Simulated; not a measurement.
# MnCO2, PBE: a self-consistent calculation at fixed positions

Program: an electronic-structure code (development build), plane waves with its own PAW datasets. The cell is a known structure type with other elements put in, then strained and with its atoms displaced. It was generated, and needn't be a real material.

## Input

Lengths are in Å, energies in eV and positions fractional. Keys for the starting density, mixing and convergence are left out.

```yaml
crystal:
  lattice:
    - [3.398569, 0.003834, 0.001699]
    - [-1.695964, 2.950257, 0.003963]
    - [-1.695758, 0.990054, 4.860619]
  atoms:
    - { symbol: Mn, position: [0.012826, 0.005262, 0.990435] }
    - { symbol: C, position: [0.454192, 0.464816, 0.516291] }
    - { symbol: O, position: [0.580938, 0.436739, 0.752164] }
    - { symbol: O, position: [0.394694, 0.592589, 0.248824] }
kpoints:
  mp_grid: { grid: [6, 6, 4], shift: [0.0, 0.0, 0.5] }
magnetization:
  spin_polarized: false
scf:
  occupations: { method: fermi_dirac }
  lower_state_search: "off"
hamiltonian:
  pseudopotentials: { kind: paw }
  xc: pbe
basis:
  ecutwfc: 420
```

## Result

- Free energy: -5277.1298 eV per cell, -1319.2824 eV per atom (its zero depends on the PAW datasets)
- Energy extrapolated to zero smearing: -5277.0006 eV per cell
- Valence electrons: 31
- k-points at the start of the run: 72
- Spin: not polarised

Electrons near each atom are the smooth valence density's integral over a sphere (radii in Å: Mn 1.40, C 1.06, O 0.95). The spheres may overlap, only waves up to 11 Å⁻¹ are summed, and the values aren't ionic charges.

| Atom | Electrons |
|---|---|
| Mn 1 | 14.11 |
| C 2 | 5.49 |
| O 3 | 6.07 |
| O 4 | 5.82 |

Long-wave Fourier components of the smooth valence density, as its integral over the cell times exp(-iG·r), in electrons:

| h k l | d, Å | Re | Im |
|---|---|---|---|
| 0 0 1 | 4.860 | 9.84 | 1.04 |
| 0 1 0 | 2.892 | 0.83 | -0.15 |
| 1 0 0 | 2.891 | 1.23 | -2.00 |
| 1 -1 -1 | 2.885 | 0.84 | -2.72 |
| 0 1 1 | 2.739 | 15.4 | 0.23 |
| 1 0 -1 | 2.731 | 15.9 | -0.27 |
| 1 -1 0 | 2.728 | 15.5 | 0.29 |
| 0 0 2 | 2.430 | 3.16 | 0.81 |
| 1 0 1 | 2.295 | 6.17 | -0.16 |
| 1 -1 -2 | 2.290 | 6.55 | -1.65 |
| 0 1 -1 | 2.290 | 6.65 | 0.06 |
| 0 1 2 | 2.078 | 12.2 | 0.07 |
| 1 0 -2 | 2.071 | 12.0 | -1.82 |
| 1 -1 1 | 2.070 | 12.1 | 1.11 |

This state isn't known to be the ground state.
